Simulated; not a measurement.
# CdWO3, LDA with spin-orbit coupling: a self-consistent calculation at fixed positions

Program: an electronic-structure code (development build), plane waves with its own PAW datasets. The cell is a known structure type with other elements put in, at an estimated volume. It was generated, and needn't be a real material.

## Input

Lengths are in Å, energies in eV and positions fractional. Keys for the starting density, mixing and convergence are left out.

```yaml
crystal:
  lattice:
    - [3.797158, 0.0, 0.0]
    - [0.0, 3.797158, 0.0]
    - [0.0, 0.0, 3.797158]
  atoms:
    - { symbol: Cd, position: [0.0, 0.0, 0.0] }
    - { symbol: W, position: [0.5, 0.5, 0.5], spin: 1, spin_axis: [0.0, 0.0, 1.0] }
    - { symbol: O, position: [0.0, 0.0, 0.5] }
    - { symbol: O, position: [0.5, 0.0, 0.0] }
    - { symbol: O, position: [0.0, 0.5, 0.0] }
kpoints:
  mp_grid: { grid: [5, 5, 5], shift: [0.0, 0.0, 0.0] }
magnetization:
  noncollinear: true
  spin_orbit: true
scf:
  occupations: { method: fermi_dirac }
hamiltonian:
  pseudopotentials: { kind: paw_fr }
  xc: lda
basis:
  ecutwfc: 420
```

## Result

- Free energy: -19927.5353 eV per cell, -3985.5071 eV per atom (its zero depends on the PAW datasets)
- Energy extrapolated to zero smearing: -19927.4685 eV per cell
- Valence electrons: 52
- k-points at the start of the run: 18
- Spin: spinor wavefunctions
- Total spin moment of the cell: about (0.0, 0.0, 2.5) μB

Electrons near each atom are the smooth valence density's integral over a sphere (radii in Å: Cd 1.40, W 1.40, O 0.95). The spheres may overlap, only waves up to 11 Å⁻¹ are summed, and the values aren't ionic charges. The spin moments are the program's own, under a smooth weight round each atom that overlaps its neighbours', so an atom can show some of a neighbour's spin and they needn't add up to the total.

| Atom | Electrons | Spin moment (x, y, z), μB |
|---|---|---|
| Cd 1 | 20.75 | 0.00, 0.00, 0.02 |
| W 2 | 11.72 | 0.00, 0.00, 1.60 |
| O 3 | 5.71 | 0.00, 0.00, 0.09 |
| O 4 | 5.71 | 0.00, 0.00, 0.08 |
| O 5 | 5.71 | 0.00, 0.00, 0.08 |

Long-wave Fourier components of the smooth valence density, as its integral over the cell times exp(-iG·r), in electrons:

| h k l | d, Å | Re | Im |
|---|---|---|---|
| 0 0 1 | 3.797 | 11.3 | 0.00 |
| 0 1 0 | 3.797 | 11.3 | 0.00 |
| 1 0 0 | 3.797 | 11.3 | 0.00 |
| 0 1 1 | 2.685 | 14.6 | 0.00 |
| 0 1 -1 | 2.685 | 14.6 | 0.00 |
| 1 0 1 | 2.685 | 14.6 | 0.00 |
| 1 0 -1 | 2.685 | 14.6 | 0.00 |
| 1 1 0 | 2.685 | 14.6 | 0.00 |
| 1 -1 0 | 2.685 | 14.6 | 0.00 |
| 1 1 1 | 2.192 | -4.53 | 0.00 |
| 1 1 -1 | 2.192 | -4.53 | 0.00 |
| 1 -1 1 | 2.192 | -4.53 | 0.00 |
| 1 -1 -1 | 2.192 | -4.53 | 0.00 |
| 0 0 2 | 1.899 | 20.6 | 0.00 |

This state isn't known to be the ground state.
